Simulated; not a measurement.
# Sn2Cd2S8Li4, PBE: a self-consistent calculation at fixed positions

Program: an electronic-structure code (development build), plane waves with its own PAW datasets. The cell is strained, with displaced atoms. It was generated, and needn't be a real material.

## Input

Lengths are in Å, energies in eV and positions fractional. Keys for the starting density, mixing and convergence are left out.

```yaml
crystal:
  lattice:
    - [7.913285, -0.080551, -0.04911]
    - [-0.070556, 6.944041, -0.003122]
    - [-0.040055, -0.002907, 6.467516]
  atoms:
    - { symbol: Sn, position: [0.510579, 0.164935, 0.807026] }
    - { symbol: Sn, position: [0.001501, 0.835106, 0.305768] }
    - { symbol: Cd, position: [0.499848, 0.845145, 0.301911] }
    - { symbol: Cd, position: [0.009998, 0.156659, 0.802223] }
    - { symbol: S, position: [0.501411, 0.184527, 0.159739] }
    - { symbol: S, position: [0.00247, 0.796157, 0.679392] }
    - { symbol: S, position: [0.494281, 0.837239, 0.708916] }
    - { symbol: S, position: [0.001427, 0.147, 0.202879] }
    - { symbol: S, position: [0.246602, 0.331905, 0.682449] }
    - { symbol: S, position: [0.230358, 0.657523, 0.182161] }
    - { symbol: S, position: [0.736036, 0.340319, 0.67024] }
    - { symbol: S, position: [0.761271, 0.661389, 0.179102] }
    - { symbol: Li, position: [0.246512, 0.330167, 0.302381] }
    - { symbol: Li, position: [0.254809, 0.659024, 0.80735] }
    - { symbol: Li, position: [0.752974, 0.341974, 0.293618] }
    - { symbol: Li, position: [0.755744, 0.667314, 0.804674] }
kpoints:
  mp_grid: { grid: [3, 3, 3], shift: [0.5, 0.5, 0.0] }
magnetization:
  spin_polarized: false
scf:
  occupations: { method: fermi_dirac }
  lower_state_search: "off"
hamiltonian:
  pseudopotentials: { kind: paw }
  xc: pbe
basis:
  ecutwfc: 420
```

## Result

- Free energy: -36605.8412 eV per cell, -2287.8651 eV per atom (its zero depends on the PAW datasets)
- Energy extrapolated to zero smearing: -36605.8412 eV per cell
- Valence electrons: 128
- k-points at the start of the run: 14
- Spin: not polarised

Electrons near each atom are the smooth valence density's integral over a sphere (radii in Å: Sn 1.40, Cd 1.40, S 1.32, Li 1.40). The spheres may overlap, only waves up to 11 Å⁻¹ are summed, and the values aren't ionic charges.

| Atom | Electrons |
|---|---|
| Sn 1 | 12.48 |
| Sn 2 | 12.51 |
| Cd 3 | 18.69 |
| Cd 4 | 18.77 |
| S 5 | 5.46 |
| S 6 | 5.37 |
| S 7 | 5.39 |
| S 8 | 5.46 |
| S 9 | 5.40 |
| S 10 | 5.40 |
| S 11 | 5.39 |
| S 12 | 5.41 |
| Li 13 | 2.88 |
| Li 14 | 2.98 |
| Li 15 | 2.91 |
| Li 16 | 2.96 |

Long-wave Fourier components of the smooth valence density, as the integral over the cell of the density times exp(-iG·r), in electrons:

| h k l | d, Å | Re | Im |
|---|---|---|---|
| 1 0 0 | 7.912 | 0.83 | -0.76 |
| 0 1 0 | 6.943 | 25.9 | 0.28 |
| 0 0 1 | 6.467 | 0.85 | 0.15 |
| 1 -1 0 | 5.272 | -0.36 | 6.64 |
| 1 1 0 | 5.167 | -1.01 | -7.77 |
| 1 0 -1 | 5.038 | 1.20 | -9.63 |
| 1 0 1 | 4.977 | 2.47 | 9.45 |
| 0 1 -1 | 4.735 | -34.8 | -11.7 |
| 0 1 1 | 4.730 | 35.8 | -12.8 |
| 1 -1 -1 | 4.101 | 2.14 | -6.42 |
| 1 -1 1 | 4.071 | 1.91 | 5.92 |
| 1 1 -1 | 4.054 | 1.03 | -4.74 |
| 1 1 1 | 4.019 | 1.90 | 6.07 |
| 2 0 0 | 3.956 | 41.9 | -4.39 |

This state isn't known to be the ground state.
